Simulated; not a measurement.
# As2Th, PBE: a self-consistent calculation at fixed positions

Program: an electronic-structure code (development build), plane waves with its own PAW datasets. The cell is a known structure type with other elements put in, at an estimated volume. It was generated, and needn't be a real material.

## Input

Lengths are in Å, energies in eV and positions fractional. Keys for the starting density, mixing and convergence are left out.

```yaml
crystal:
  lattice:
    - [4.672764, 0.0, 0.0]
    - [-2.336382, 4.046733, 0.0]
    - [0.0, 0.0, 4.432097]
  atoms:
    - { symbol: As, position: [0.3333, 0.6667, 0.5] }
    - { symbol: As, position: [0.6666, 0.3333, 0.5] }
    - { symbol: Th, position: [0.0, 0.0, 0.0] }
kpoints:
  mp_grid: { grid: [5, 5, 4], shift: [0.0, 0.0, 0.0] }
magnetization:
  spin_polarized: false
scf:
  occupations: { method: fermi_dirac, width: 0.0486 }
  lower_state_search: "off"
hamiltonian:
  pseudopotentials: { kind: paw }
  xc: pbe
basis:
  ecutwfc: 420
```

## Result

- Free energy: -22947.2832 eV per cell, -7649.0944 eV per atom (its zero depends on the PAW datasets)
- Energy extrapolated to zero smearing: -22947.2743 eV per cell
- Valence electrons: 42
- k-points at the start of the run: 27
- Spin: not polarised

Electrons near each atom are the smooth valence density's integral over a sphere (radii in Å: As 1.40, Th 1.40). The spheres may overlap, only waves up to 11 Å⁻¹ are summed, and the values aren't ionic charges.

| Atom | Electrons |
|---|---|
| As 1 | 13.95 |
| As 2 | 13.95 |
| Th 3 | 8.37 |

Long-wave Fourier components of the smooth valence density, as its integral over the cell times exp(-iG·r), in electrons:

| h k l | d, Å | Re | Im |
|---|---|---|---|
| 0 0 1 | 4.432 | -17.8 | 0.00 |
| 0 1 0 | 4.047 | -5.74 | 0.00 |
| 1 0 0 | 4.047 | -5.75 | 0.00 |
| 1 -1 0 | 4.047 | -5.75 | 0.00 |
| 0 1 1 | 2.988 | 13.7 | 0.00 |
| 0 1 -1 | 2.988 | 13.7 | 0.00 |
| 1 0 1 | 2.988 | 13.7 | 0.00 |
| 1 0 -1 | 2.988 | 13.7 | 0.00 |
| 1 -1 1 | 2.988 | 13.7 | 0.00 |
| 1 -1 -1 | 2.988 | 13.7 | 0.00 |
| 1 1 0 | 2.336 | 18.6 | 0.01 |
| 1 -2 0 | 2.336 | 18.6 | 0.01 |
| 2 -1 0 | 2.336 | 18.6 | 0.01 |
| 0 0 2 | 2.216 | 17.2 | 0.00 |

This state isn't known to be the ground state.
